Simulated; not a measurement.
# InSiSb3, r2SCAN: a self-consistent calculation at fixed positions

Program: an electronic-structure code (development build), plane waves with its own PAW datasets. The cell is a known structure type with other elements put in, then strained and with its atoms displaced. It was generated, and needn't be a real material.

## Input

Lengths are in Å, energies in eV and positions fractional. Keys for the starting density, mixing and convergence are left out.

```yaml
crystal:
  lattice:
    - [3.351369, 5.774005, -0.028935]
    - [-3.324136, 5.758283, 0.035703]
    - [-0.065179, 0.00394, 6.825876]
  atoms:
    - { symbol: In, position: [0.342963, 0.285282, 0.491751] }
    - { symbol: Si, position: [0.974071, 0.991482, 0.376643] }
    - { symbol: Sb, position: [0.961972, 0.657057, 0.209447] }
    - { symbol: Sb, position: [0.343347, 0.017599, 0.229706] }
    - { symbol: Sb, position: [0.686752, 0.332476, 0.228965] }
kpoints:
  mp_grid: { grid: [3, 3, 3], shift: [0.5, 0.5, 0.0] }
magnetization:
  spin_polarized: false
scf:
  occupations: { method: fermi_dirac }
  lower_state_search: "off"
hamiltonian:
  pseudopotentials: { kind: paw }
  xc: r2scan
basis:
  ecutwfc: 500
```

## Result

- Free energy: -25743.7741 eV per cell, -5148.7548 eV per atom (its zero depends on the PAW datasets)
- Energy extrapolated to zero smearing: -25743.7129 eV per cell
- Valence electrons: 62
- k-points at the start of the run: 14
- Spin: not polarised

Electrons near each atom are the smooth valence density's integral over a sphere (radii in Å: In 1.40, Si 1.40, Sb 1.40). The spheres may overlap, only waves up to 11 Å⁻¹ are summed, and the values aren't ionic charges.

| Atom | Electrons |
|---|---|
| In 1 | 11.45 |
| Si 2 | 3.28 |
| Sb 3 | 12.95 |
| Sb 4 | 13.05 |
| Sb 5 | 13.10 |

Long-wave Fourier components of the smooth valence density, as its integral over the cell times exp(-iG·r), in electrons:

| h k l | d, Å | Re | Im |
|---|---|---|---|
| 0 0 1 | 6.825 | -6.84 | -41.9 |
| 1 0 0 | 5.789 | -2.88 | -4.52 |
| 1 1 0 | 5.766 | -9.63 | 5.81 |
| 0 1 0 | 5.765 | -0.32 | -12.3 |
| 1 0 -1 | 4.450 | 1.82 | 10.1 |
| 0 1 1 | 4.442 | -2.60 | 9.34 |
| 1 1 1 | 4.407 | 1.91 | -3.73 |
| 1 1 -1 | 4.402 | 5.56 | -9.64 |
| 1 0 1 | 4.380 | 8.67 | 7.38 |
| 0 1 -1 | 4.367 | 2.11 | 11.3 |
| 0 0 2 | 3.413 | -19.1 | -7.35 |
| 2 1 0 | 3.338 | -4.37 | 25.2 |
| 1 -1 0 | 3.337 | -4.47 | -27.9 |
| 1 2 0 | 3.324 | -5.88 | -19.2 |

This state isn't known to be the ground state.
